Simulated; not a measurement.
# K4Zr2, BLYP: a self-consistent calculation at fixed positions

Program: an electronic-structure code (development build), plane waves with its own PAW datasets. The cell is strained, with displaced atoms. It was generated, and needn't be a real material.

## Input

Lengths are in Å, energies in eV and positions fractional. Keys for the starting density, mixing and convergence are left out.

```yaml
crystal:
  lattice:
    - [3.252911, 5.578051, -0.003064]
    - [3.308652, -5.610266, -0.021714]
    - [0.02613, -0.011366, -7.040464]
  atoms:
    - { symbol: K, position: [0.696316, 0.381949, 0.728803] }
    - { symbol: K, position: [0.325553, 0.611471, 0.213024] }
    - { symbol: Zr, position: [0.350976, 0.712795, 0.796809] }
    - { symbol: Zr, position: [0.611797, 0.284452, 0.233092] }
    - { symbol: K, position: [0.055651, 0.042604, 0.038189] }
    - { symbol: K, position: [0.952867, 0.953472, 0.484725] }
kpoints:
  mp_grid: { grid: [3, 3, 3], shift: [0.5, 0.5, 0.0] }
magnetization:
  spin_polarized: false
scf:
  occupations: { method: fermi_dirac }
  lower_state_search: "off"
hamiltonian:
  pseudopotentials: { kind: paw }
  xc: blyp
basis:
  ecutwfc: 420
```

## Result

- Free energy: -14559.0665 eV per cell, -2426.5111 eV per atom (its zero depends on the PAW datasets)
- Energy extrapolated to zero smearing: -14558.8231 eV per cell
- Valence electrons: 60
- k-points at the start of the run: 14
- Spin: not polarised

Electrons near each atom are the smooth valence density's integral over a sphere (radii in Å: K 1.40, Zr 1.40). The spheres may overlap, only waves up to 11 Å⁻¹ are summed, and the values aren't ionic charges.

| Atom | Electrons |
|---|---|
| K 1 | 7.87 |
| K 2 | 7.92 |
| Zr 3 | 9.83 |
| Zr 4 | 9.84 |
| K 5 | 7.87 |
| K 6 | 7.84 |

Long-wave Fourier components of the smooth valence density, as its integral over the cell times exp(-iG·r), in electrons:

| h k l | d, Å | Re | Im |
|---|---|---|---|
| 0 0 1 | 7.040 | 4.73 | -2.86 |
| 0 1 0 | 5.684 | -1.23 | -0.10 |
| 1 0 0 | 5.636 | -4.94 | -1.52 |
| 1 -1 0 | 5.594 | -0.61 | -1.33 |
| 0 1 1 | 4.440 | -8.90 | -2.61 |
| 1 0 1 | 4.410 | -3.25 | -7.28 |
| 0 1 -1 | 4.405 | 6.10 | 1.56 |
| 1 0 -1 | 4.389 | -2.25 | -7.82 |
| 1 -1 -1 | 4.387 | -0.90 | 7.30 |
| 1 -1 1 | 4.373 | -3.35 | -1.80 |
| 0 0 2 | 3.520 | -12.1 | -3.14 |
| 1 1 0 | 3.281 | 29.7 | 0.81 |
| 1 -2 0 | 3.256 | 31.4 | -0.32 |
| 2 -1 0 | 3.228 | 32.5 | 0.47 |

This state isn't known to be the ground state.
